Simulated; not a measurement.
# Nd2Ge4Al4, r2SCAN: a self-consistent calculation at fixed positions

Program: an electronic-structure code (development build), plane waves with its own PAW datasets. The cell is a known structure type with other elements put in, at an estimated volume. It was generated, and needn't be a real material.

## Input

Lengths are in Å, energies in eV and positions fractional. Keys for the starting density, mixing and convergence are left out.

```yaml
crystal:
  lattice:
    - [0.0, 7.3873415, 0.0]
    - [4.26508439, 0.0, 0.0]
    - [0.0, 0.0, 7.21461452]
  atoms:
    - { symbol: Nd, position: [0.0, 0.0, 0.0], spin: 3.0 }
    - { symbol: Nd, position: [0.5, 0.5, 0.0], spin: 3.0 }
    - { symbol: Ge, position: [0.333335, 0.999995, 0.2585], spin: 0.0 }
    - { symbol: Ge, position: [0.833335, 0.499995, 0.2585], spin: 0.0 }
    - { symbol: Ge, position: [0.166665, 0.500005, 0.7415], spin: 0.0 }
    - { symbol: Ge, position: [0.666665, 5.0e-06, 0.7415], spin: 0.0 }
    - { symbol: Al, position: [0.333335, 0.999995, 0.6323], spin: 0.0 }
    - { symbol: Al, position: [0.833335, 0.499995, 0.6323], spin: 0.0 }
    - { symbol: Al, position: [0.166665, 0.500005, 0.3677], spin: 0.0 }
    - { symbol: Al, position: [0.666665, 5.0e-06, 0.3677], spin: 0.0 }
kpoints:
  mp_grid: { grid: [3, 4, 3], shift: [0.5, 0.5, 0.0] }
magnetization:
  spin_polarized: true
scf:
  occupations: { method: fermi_dirac }
hamiltonian:
  pseudopotentials: { kind: paw }
  xc: r2scan
basis:
  ecutwfc: 500
```

## Result

- Free energy: -34069.3156 eV per cell, -3406.9316 eV per atom (its zero depends on the PAW datasets)
- Energy extrapolated to zero smearing: -34069.2246 eV per cell
- Valence electrons: 96
- k-points at the start of the run: 18 (the crystal's symmetry wasn't imposed)
- Spin: collinear
- Total spin moment of the cell: about 7.4 μB

Electrons near each atom are the smooth valence density's integral over a sphere (radii in Å: Nd 1.40, Ge 1.40, Al 1.40). The spheres may overlap, only waves up to 11 Å⁻¹ are summed, and the values aren't ionic charges. The spin moments are the program's own, from other spheres that don't overlap.

| Atom | Electrons | Spin moment, μB |
|---|---|---|
| Nd 1 | 11.59 | 3.51 |
| Nd 2 | 11.59 | 3.51 |
| Ge 3 | 13.19 | -0.01 |
| Ge 4 | 13.19 | -0.01 |
| Ge 5 | 13.19 | -0.01 |
| Ge 6 | 13.19 | -0.01 |
| Al 7 | 2.01 | 0.00 |
| Al 8 | 2.01 | 0.00 |
| Al 9 | 2.01 | 0.00 |
| Al 10 | 2.01 | 0.00 |

Long-wave Fourier components of the smooth valence density, as its integral over the cell times exp(-iG·r), in electrons:

| h k l | d, Å | Re | Im |
|---|---|---|---|
| 0 0 1 | 7.215 | 15.1 | 0.00 |
| 1 1 0 | 3.694 | -7.15 | 0.00 |
| 1 -1 0 | 3.694 | -7.15 | 0.00 |
| 2 0 0 | 3.694 | -7.12 | 0.00 |
| 0 0 2 | 3.607 | -27.0 | 0.00 |
| 1 1 1 | 3.288 | -17.1 | 0.00 |
| 1 1 -1 | 3.288 | 50.4 | 0.00 |
| 1 -1 1 | 3.288 | -17.1 | 0.00 |
| 1 -1 -1 | 3.288 | 50.4 | 0.00 |
| 2 0 1 | 3.288 | 50.4 | 0.00 |
| 2 0 -1 | 3.288 | -17.1 | 0.00 |
| 1 1 2 | 2.581 | 31.1 | 0.00 |
| 1 1 -2 | 2.581 | 25.7 | 0.00 |
| 1 -1 2 | 2.581 | 31.1 | 0.00 |

This state isn't known to be the ground state. An open f shell has many self-consistent states, and a run often ends in a higher one.
